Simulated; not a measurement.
# C2B4Tb2Ni4, PBE: a self-consistent calculation at fixed positions

Program: an electronic-structure code (development build), plane waves with its own PAW datasets. The cell matches entry 1521228 of the Crystallography Open Database, at 0.993 times its volume per atom.

## Input

Lengths are in Å, energies in eV and positions fractional. Keys for the starting density, mixing and convergence are left out.

```yaml
crystal:
  lattice:
    - [0.0, 0.0, 10.42348318]
    - [3.53909996, 0.0, 0.0]
    - [0.0, 3.53909996, 0.0]
  atoms:
    - { symbol: C, position: [0.0, 0.0, 0.0], spin: 0.0 }
    - { symbol: C, position: [0.5, 0.5, 0.5], spin: 0.0 }
    - { symbol: B, position: [0.1425, 0.0, 0.0], spin: 0.0 }
    - { symbol: B, position: [0.6425, 0.5, 0.5], spin: 0.0 }
    - { symbol: B, position: [0.3575, 0.5, 0.5], spin: 0.0 }
    - { symbol: B, position: [0.8575, 0.0, 0.0], spin: 0.0 }
    - { symbol: Tb, position: [0.0, 0.5, 0.5], spin: 6.0 }
    - { symbol: Tb, position: [0.5, 0.0, 0.0], spin: -6.0 }
    - { symbol: Ni, position: [0.25, 0.0, 0.5], spin: 2.0 }
    - { symbol: Ni, position: [0.75, 0.5, 0.0], spin: -2.0 }
    - { symbol: Ni, position: [0.25, 0.5, 0.0], spin: 2.0 }
    - { symbol: Ni, position: [0.75, 0.0, 0.5], spin: -2.0 }
kpoints:
  mp_grid: { grid: [2, 5, 5], shift: [0.5, 0.0, 0.0] }
magnetization:
  spin_polarized: true
scf:
  occupations: { method: fermi_dirac }
hamiltonian:
  pseudopotentials: { kind: paw }
  xc: pbe
basis:
  ecutwfc: 420
```

## Result

- Free energy: -44378.1110 eV per cell, -3698.1759 eV per atom (its zero depends on the PAW datasets)
- Energy extrapolated to zero smearing: -44377.8707 eV per cell
- Valence electrons: 130
- k-points at the start of the run: 6
- Spin: collinear
- Total spin moment of the cell: about 0.0 μB

Electrons near each atom are the smooth valence density's integral over a sphere (radii in Å: C 1.06, B 1.15, Tb 1.40, Ni 1.38). The spheres may overlap, only waves up to 11 Å⁻¹ are summed, and the values aren't ionic charges. The spin moments are the program's own, from other spheres that don't overlap.

| Atom | Electrons | Spin moment, μB |
|---|---|---|
| C 1 | 4.26 | -0.01 |
| C 2 | 4.26 | 0.01 |
| B 3 | 3.40 | 0.00 |
| B 4 | 3.40 | 0.00 |
| B 5 | 3.40 | 0.00 |
| B 6 | 3.40 | 0.00 |
| Tb 7 | 16.94 | 5.85 |
| Tb 8 | 16.95 | -5.85 |
| Ni 9 | 18.19 | 0.00 |
| Ni 10 | 18.19 | 0.00 |
| Ni 11 | 18.19 | 0.00 |
| Ni 12 | 18.19 | 0.00 |

Long-wave Fourier components of the smooth valence density, as its integral over the cell times exp(-iG·r), in electrons:

| h k l | d, Å | Re | Im |
|---|---|---|---|
| 2 0 0 | 5.212 | -29.1 | 0.00 |
| 1 0 1 | 3.351 | -15.6 | 0.00 |
| 1 0 -1 | 3.351 | -15.6 | 0.00 |
| 1 1 0 | 3.351 | -15.6 | 0.00 |
| 1 -1 0 | 3.351 | -15.6 | 0.00 |
| 4 0 0 | 2.606 | 71.1 | 0.00 |
| 0 1 1 | 2.502 | -21.7 | 0.00 |
| 0 1 -1 | 2.502 | -21.7 | 0.00 |
| 3 0 1 | 2.479 | -19.1 | 0.00 |
| 3 0 -1 | 2.479 | -19.1 | 0.00 |
| 3 1 0 | 2.479 | -19.1 | 0.00 |
| 3 -1 0 | 2.479 | -19.1 | 0.00 |
| 2 1 1 | 2.256 | 66.1 | 0.00 |
| 2 1 -1 | 2.256 | 66.1 | 0.00 |

This state isn't known to be the ground state. An open f shell has many self-consistent states, and a run often ends in a higher one.
